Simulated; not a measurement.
# SiFeO3, a composed functional: a self-consistent calculation at fixed positions

Program: an electronic-structure code (development build), plane waves with its own PAW datasets. The cell is a known structure type with other elements put in, at an estimated volume. It was generated, and needn't be a real material.

## Input

Lengths are in Å, energies in eV and positions fractional. Keys for the starting density, mixing and convergence are left out.

```yaml
crystal:
  lattice:
    - [3.45704951, 0.0, 0.0]
    - [0.0, 3.45704951, 0.0]
    - [0.0, 0.0, 3.45704951]
  atoms:
    - { symbol: Si, position: [0.5, 0.5, 0.5] }
    - { symbol: Fe, position: [0.0, 0.0, 0.0], spin: 4.0 }
    - { symbol: O, position: [0.0, 0.0, 0.5] }
    - { symbol: O, position: [0.5, 0.0, 0.0] }
    - { symbol: O, position: [0.0, 0.5, 0.0] }
kpoints:
  mp_grid: { grid: [5, 5, 5], shift: [0, 0, 0] }
magnetization:
  spin_polarized: true
scf:
  occupations: { method: gaussian, width: 0.112 }
hamiltonian:
  pseudopotentials: { kind: paw }
  xc:
    exchange: pbe
    correlation: pbe
    exx: { coeff: 0.278, omega: 0.32 }
basis:
  ecutwfc: 420
```

## Result

- Free energy: -6809.9214 eV per cell, -1361.9843 eV per atom (its zero depends on the PAW datasets)
- Energy extrapolated to zero smearing: -6809.9196 eV per cell
- Valence electrons: 38
- k-points at the start of the run: 10
- Spin: collinear
- Total spin moment of the cell: about 2.2 μB

Electrons near each atom are the smooth valence density's integral over a sphere (radii in Å: Si 1.40, Fe 1.40, O 0.95). The spheres may overlap, only waves up to 11 Å⁻¹ are summed, and the values aren't ionic charges. The spin moments are the program's own, from other spheres that don't overlap.

| Atom | Electrons | Spin moment, μB |
|---|---|---|
| Si 1 | 2.79 | 0.07 |
| Fe 2 | 19.56 | 1.61 |
| O 3 | 5.92 | 0.11 |
| O 4 | 5.92 | 0.11 |
| O 5 | 5.92 | 0.11 |

Long-wave Fourier components of the smooth valence density, as the integral over the cell of the density times exp(-iG·r), in electrons:

| h k l | d, Å | Re | Im |
|---|---|---|---|
| 0 0 1 | 3.457 | 15.6 | 0.00 |
| 0 1 0 | 3.457 | 15.6 | 0.00 |
| 1 0 0 | 3.457 | 15.6 | 0.00 |
| 0 1 1 | 2.445 | 6.40 | 0.00 |
| 0 1 -1 | 2.445 | 6.40 | 0.00 |
| 1 0 1 | 2.445 | 6.40 | 0.00 |
| 1 0 -1 | 2.445 | 6.40 | 0.00 |
| 1 1 0 | 2.445 | 6.40 | 0.00 |
| 1 -1 0 | 2.445 | 6.40 | 0.00 |
| 1 1 1 | 1.996 | -0.89 | 0.00 |
| 1 1 -1 | 1.996 | -0.89 | 0.00 |
| 1 -1 1 | 1.996 | -0.89 | 0.00 |
| 1 -1 -1 | 1.996 | -0.89 | 0.00 |
| 0 0 2 | 1.728 | 14.3 | 0.00 |

A later search on this cell and these settings reached a state 41 meV per atom lower, so the state above isn't the ground state. A hybrid can settle in a wrong state on a partly filled d or f shell, so these values are doubtful.
